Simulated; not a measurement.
# Fe2F6, r2SCAN: a self-consistent calculation at fixed positions

Program: an electronic-structure code (development build), plane waves with its own PAW datasets. The cell is strained, with displaced atoms. It was generated, and needn't be a real material.

## Input

Lengths are in Å, energies in eV and positions fractional. Keys for the starting density, mixing and convergence are left out.

```yaml
crystal:
  lattice:
    - [4.886597, -0.008141, 0.019109]
    - [-2.428257, 1.414945, 4.534243]
    - [-2.436248, -4.215411, -0.013726]
  atoms:
    - { symbol: Fe, position: [0.93827, 0.965458, 0.938845], spin: 4.0 }
    - { symbol: Fe, position: [0.02019, 0.491432, 0.526356], spin: 4.0 }
    - { symbol: F, position: [0.82415, 0.218917, 0.731776] }
    - { symbol: F, position: [0.130555, 0.268504, 0.396693] }
    - { symbol: F, position: [0.539653, 0.26701, 0.135437] }
    - { symbol: F, position: [0.127481, 0.727681, 0.271743] }
    - { symbol: F, position: [0.847259, 0.719181, 0.625687] }
    - { symbol: F, position: [0.520376, 0.778627, 0.903252] }
kpoints:
  mp_grid: { grid: [5, 4, 5], shift: [0.5, 0.0, 0.5] }
magnetization:
  spin_polarized: true
scf:
  occupations: { method: fermi_dirac }
hamiltonian:
  pseudopotentials: { kind: paw }
  xc: r2scan
basis:
  ecutwfc: 500
```

## Result

- Free energy: -13832.3550 eV per cell, -1729.0444 eV per atom (its zero depends on the PAW datasets)
- Energy extrapolated to zero smearing: -13832.3550 eV per cell
- Valence electrons: 74
- k-points at the start of the run: 51
- Spin: collinear
- Total spin moment of the cell: about 0.0 μB

Electrons near each atom are the smooth valence density's integral over a sphere (radii in Å: Fe 1.40, F 0.96). The spheres may overlap, only waves up to 11 Å⁻¹ are summed, and the values aren't ionic charges. The spin moments are the program's own, from other spheres that don't overlap.

| Atom | Electrons | Spin moment, μB |
|---|---|---|
| Fe 1 | 16.48 | -3.73 |
| Fe 2 | 16.63 | 3.74 |
| F 3 | 6.80 | -0.06 |
| F 4 | 6.79 | 0.13 |
| F 5 | 6.74 | 0.07 |
| F 6 | 6.76 | 0.06 |
| F 7 | 6.83 | -0.10 |
| F 8 | 6.83 | -0.09 |

Long-wave Fourier components of the smooth valence density, as its integral over the cell times exp(-iG·r), in electrons:

| h k l | d, Å | Re | Im |
|---|---|---|---|
| 0 1 0 | 4.542 | -1.47 | 1.96 |
| 1 0 -1 | 4.042 | -0.24 | 1.81 |
| 1 -1 0 | 4.037 | -2.81 | 4.81 |
| 0 0 1 | 4.028 | -2.43 | 6.22 |
| 1 0 0 | 3.606 | 25.7 | 6.83 |
| 0 1 -1 | 3.590 | 29.2 | -0.74 |
| 1 -1 -1 | 3.577 | 27.3 | -3.53 |
| 1 1 -1 | 2.661 | 17.4 | 4.24 |
| 0 1 1 | 2.648 | 17.0 | 8.21 |
| 1 -2 0 | 2.647 | 15.6 | -0.66 |
| 2 -1 -1 | 2.443 | 5.70 | -0.53 |
| 1 -1 1 | 2.441 | 5.67 | 3.20 |
| 1 0 -2 | 2.434 | 3.41 | -4.44 |
| 1 1 0 | 2.298 | -2.10 | 7.54 |

This state isn't known to be the ground state.
